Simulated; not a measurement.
# NaBeH3, r2SCAN: a self-consistent calculation at fixed positions

Program: an electronic-structure code (development build), plane waves with its own PAW datasets. The cell matches entry 4343940 of the Crystallography Open Database, at 1.037 times its volume per atom.

## Input

Lengths are in Å, energies in eV and positions fractional. Keys for the starting density, mixing and convergence are left out.

```yaml
crystal:
  lattice:
    - [3.305801, 0.0, 0.0]
    - [0.0, 3.305801, 0.0]
    - [0.0, 0.0, 3.305801]
  atoms:
    - { symbol: Na, position: [0.5, 0.5, 0.5] }
    - { symbol: Be, position: [0.0, 0.0, 0.0] }
    - { symbol: H, position: [0.0, 0.0, 0.5] }
    - { symbol: H, position: [0.5, 0.0, 0.0] }
    - { symbol: H, position: [0.0, 0.5, 0.0] }
kpoints:
  mp_grid: { grid: [5, 5, 5], shift: [0.5, 0.5, 0.5] }
magnetization:
  spin_polarized: false
scf:
  occupations: { method: fermi_dirac }
  lower_state_search: "off"
hamiltonian:
  pseudopotentials: { kind: paw }
  xc: r2scan
basis:
  ecutwfc: 500
```

## Result

- Free energy: -1630.3758 eV per cell, -326.0752 eV per atom (its zero depends on the PAW datasets)
- Energy extrapolated to zero smearing: -1630.3758 eV per cell
- Valence electrons: 14
- k-points at the start of the run: 10
- Spin: not polarised

Electrons near each atom are the smooth valence density's integral over a sphere (radii in Å: Na 1.40, Be 1.31, H 0.66). The spheres may overlap, only waves up to 11 Å⁻¹ are summed, and the values aren't ionic charges.

| Atom | Electrons |
|---|---|
| Na 1 | 8.43 |
| Be 2 | 2.13 |
| H 3 | 0.72 |
| H 4 | 0.72 |
| H 5 | 0.72 |

Long-wave Fourier components of the smooth valence density, as its integral over the cell times exp(-iG·r), in electrons:

| h k l | d, Å | Re | Im |
|---|---|---|---|
| 0 0 1 | 3.306 | -5.46 | 0.00 |
| 0 1 0 | 3.306 | -5.46 | 0.00 |
| 1 0 0 | 3.306 | -5.46 | 0.00 |
| 0 1 1 | 2.338 | 5.45 | 0.00 |
| 0 1 -1 | 2.338 | 5.45 | 0.00 |
| 1 0 1 | 2.338 | 5.45 | 0.00 |
| 1 0 -1 | 2.338 | 5.45 | 0.00 |
| 1 1 0 | 2.338 | 5.45 | 0.00 |
| 1 -1 0 | 2.338 | 5.45 | 0.00 |
| 1 1 1 | 1.909 | -6.55 | 0.00 |
| 1 1 -1 | 1.909 | -6.55 | 0.00 |
| 1 -1 1 | 1.909 | -6.55 | 0.00 |
| 1 -1 -1 | 1.909 | -6.55 | 0.00 |
| 0 0 2 | 1.653 | 5.52 | 0.00 |

This state isn't known to be the ground state.
